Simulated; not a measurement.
# IrO6Cr2Sr, r2SCAN: a self-consistent calculation at fixed positions

Program: an electronic-structure code (development build), plane waves with its own PAW datasets. The cell is a known structure type with other elements put in, at an estimated volume. It was generated, and needn't be a real material.

## Input

Lengths are in Å, energies in eV and positions fractional. Keys for the starting density, mixing and convergence are left out.

```yaml
crystal:
  lattice:
    - [5.347407, 0.0, 0.0]
    - [2.634812, 4.65323, 0.0]
    - [2.634812, 1.535962, 4.392418]
  atoms:
    - { symbol: Ir, position: [0.5, 0.5, 0.5] }
    - { symbol: O, position: [0.7222, 0.7222, 0.2747] }
    - { symbol: O, position: [0.2747, 0.7222, 0.7222] }
    - { symbol: O, position: [0.7222, 0.2747, 0.7222] }
    - { symbol: O, position: [0.2778, 0.2778, 0.7253] }
    - { symbol: O, position: [0.2778, 0.7253, 0.2778] }
    - { symbol: O, position: [0.7253, 0.2778, 0.2778] }
    - { symbol: Cr, position: [0.2505, 0.2505, 0.2505] }
    - { symbol: Cr, position: [0.7495, 0.7495, 0.7495] }
    - { symbol: Sr, position: [0.0, 0.0, 0.0] }
kpoints:
  mp_grid: { grid: [4, 4, 4], shift: [0.0, 0.0, 0.0] }
magnetization:
  spin_polarized: false
scf:
  occupations: { method: fermi_dirac }
  lower_state_search: "off"
hamiltonian:
  pseudopotentials: { kind: paw }
  xc: r2scan
basis:
  ecutwfc: 500
```

## Result

- Free energy: -25659.5163 eV per cell, -2565.9516 eV per atom (its zero depends on the PAW datasets)
- Energy extrapolated to zero smearing: -25659.2951 eV per cell
- Valence electrons: 91
- k-points at the start of the run: 13
- Spin: not polarised

Electrons near each atom are the smooth valence density's integral over a sphere (radii in Å: Ir 1.40, O 0.95, Cr 1.40, Sr 1.40). The spheres may overlap, only waves up to 11 Å⁻¹ are summed, and the values aren't ionic charges.

| Atom | Electrons |
|---|---|
| Ir 1 | 20.61 |
| O 2 | 6.01 |
| O 3 | 6.01 |
| O 4 | 6.01 |
| O 5 | 6.01 |
| O 6 | 6.01 |
| O 7 | 6.01 |
| Cr 8 | 12.54 |
| Cr 9 | 12.54 |
| Sr 10 | 9.08 |

Long-wave Fourier components of the smooth valence density, as its integral over the cell times exp(-iG·r), in electrons:

| h k l | d, Å | Re | Im |
|---|---|---|---|
| 0 0 1 | 4.392 | -11.1 | 0.00 |
| 1 0 0 | 4.392 | -11.1 | 0.00 |
| 0 1 0 | 4.392 | -11.1 | 0.00 |
| 1 1 1 | 4.350 | -11.6 | 0.00 |
| 0 1 1 | 3.795 | 7.39 | 0.00 |
| 1 0 1 | 3.795 | 7.39 | 0.00 |
| 1 1 0 | 3.795 | 7.39 | 0.00 |
| 0 1 -1 | 2.693 | 22.6 | 0.00 |
| 1 0 -1 | 2.693 | 22.6 | 0.00 |
| 1 -1 0 | 2.693 | 22.6 | 0.00 |
| 1 1 2 | 2.674 | 22.7 | 0.00 |
| 2 1 1 | 2.674 | 22.7 | 0.00 |
| 1 2 1 | 2.674 | 22.7 | 0.00 |
| 1 1 -1 | 2.296 | -2.73 | 0.00 |

A later search on this cell and these settings reached a state 2.3 meV per atom lower, so the state above isn't the ground state.
